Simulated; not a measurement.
# O8Se2Cu2, r2SCAN: a self-consistent calculation at fixed positions

Program: an electronic-structure code (development build), plane waves with its own PAW datasets. The cell is a known structure type with other elements put in, at an estimated volume. It was generated, and needn't be a real material.

## Input

Lengths are in Å, energies in eV and positions fractional. Keys for the starting density, mixing and convergence are left out.

```yaml
crystal:
  lattice:
    - [2.66522602, 4.05445201, 0.0]
    - [2.66522602, -4.05445201, 0.0]
    - [0.0, 0.0, -6.55371524]
  atoms:
    - { symbol: O, position: [0.25, 0.75, 0.95] }
    - { symbol: O, position: [0.75, 0.25, 0.45] }
    - { symbol: O, position: [0.75, 0.25, 0.05] }
    - { symbol: O, position: [0.25, 0.75, 0.55] }
    - { symbol: Se, position: [0.36, 0.64, 0.75] }
    - { symbol: Se, position: [0.64, 0.36, 0.25] }
    - { symbol: Cu, position: [0.0, 0.0, 0.0] }
    - { symbol: Cu, position: [0.0, 0.0, 0.5] }
    - { symbol: O, position: [0.73, 0.77, 0.75] }
    - { symbol: O, position: [0.27, 0.23, 0.25] }
    - { symbol: O, position: [0.77, 0.73, 0.25] }
    - { symbol: O, position: [0.23, 0.27, 0.75] }
kpoints:
  mp_grid: { grid: [4, 4, 3], shift: [0.5, 0.5, 0.5] }
magnetization:
  spin_polarized: false
scf:
  occupations: { method: fermi_dirac, width: 0.0311 }
  lower_state_search: "off"
hamiltonian:
  pseudopotentials: { kind: paw }
  xc: r2scan
basis:
  ecutwfc: 500
```

## Result

- Free energy: -28753.4698 eV per cell, -2396.1225 eV per atom (its zero depends on the PAW datasets)
- Energy extrapolated to zero smearing: -28753.4603 eV per cell
- Valence electrons: 118
- k-points at the start of the run: 12
- Spin: not polarised

Electrons near each atom are the smooth valence density's integral over a sphere (radii in Å: O 0.95, Se 1.40, Cu 1.40). The spheres may overlap, only waves up to 11 Å⁻¹ are summed, and the values aren't ionic charges.

| Atom | Electrons |
|---|---|
| O 1 | 5.90 |
| O 2 | 5.90 |
| O 3 | 5.90 |
| O 4 | 5.90 |
| Se 5 | 18.72 |
| Se 6 | 18.72 |
| Cu 7 | 18.51 |
| Cu 8 | 18.51 |
| O 9 | 5.83 |
| O 10 | 5.83 |
| O 11 | 5.83 |
| O 12 | 5.83 |

Long-wave Fourier components of the smooth valence density, as its integral over the cell times exp(-iG·r), in electrons:

| h k l | d, Å | Re | Im |
|---|---|---|---|
| 0 1 0 | 4.454 | 16.6 | 0.00 |
| 1 0 0 | 4.454 | 16.6 | 0.00 |
| 1 -1 0 | 4.054 | 26.5 | 0.00 |
| 0 1 1 | 3.684 | -24.1 | 0.00 |
| 0 1 -1 | 3.684 | 24.1 | 0.00 |
| 1 0 1 | 3.684 | 24.1 | 0.00 |
| 1 0 -1 | 3.684 | -24.1 | 0.00 |
| 1 -1 1 | 3.448 | -26.9 | 0.00 |
| 1 -1 -1 | 3.448 | 26.9 | 0.00 |
| 0 0 2 | 3.277 | 4.32 | 0.00 |
| 1 1 0 | 2.665 | 46.7 | 0.00 |
| 0 1 2 | 2.639 | 39.6 | 0.00 |
| 0 1 -2 | 2.639 | 39.6 | 0.00 |
| 1 0 2 | 2.639 | 39.6 | 0.00 |

This state isn't known to be the ground state.
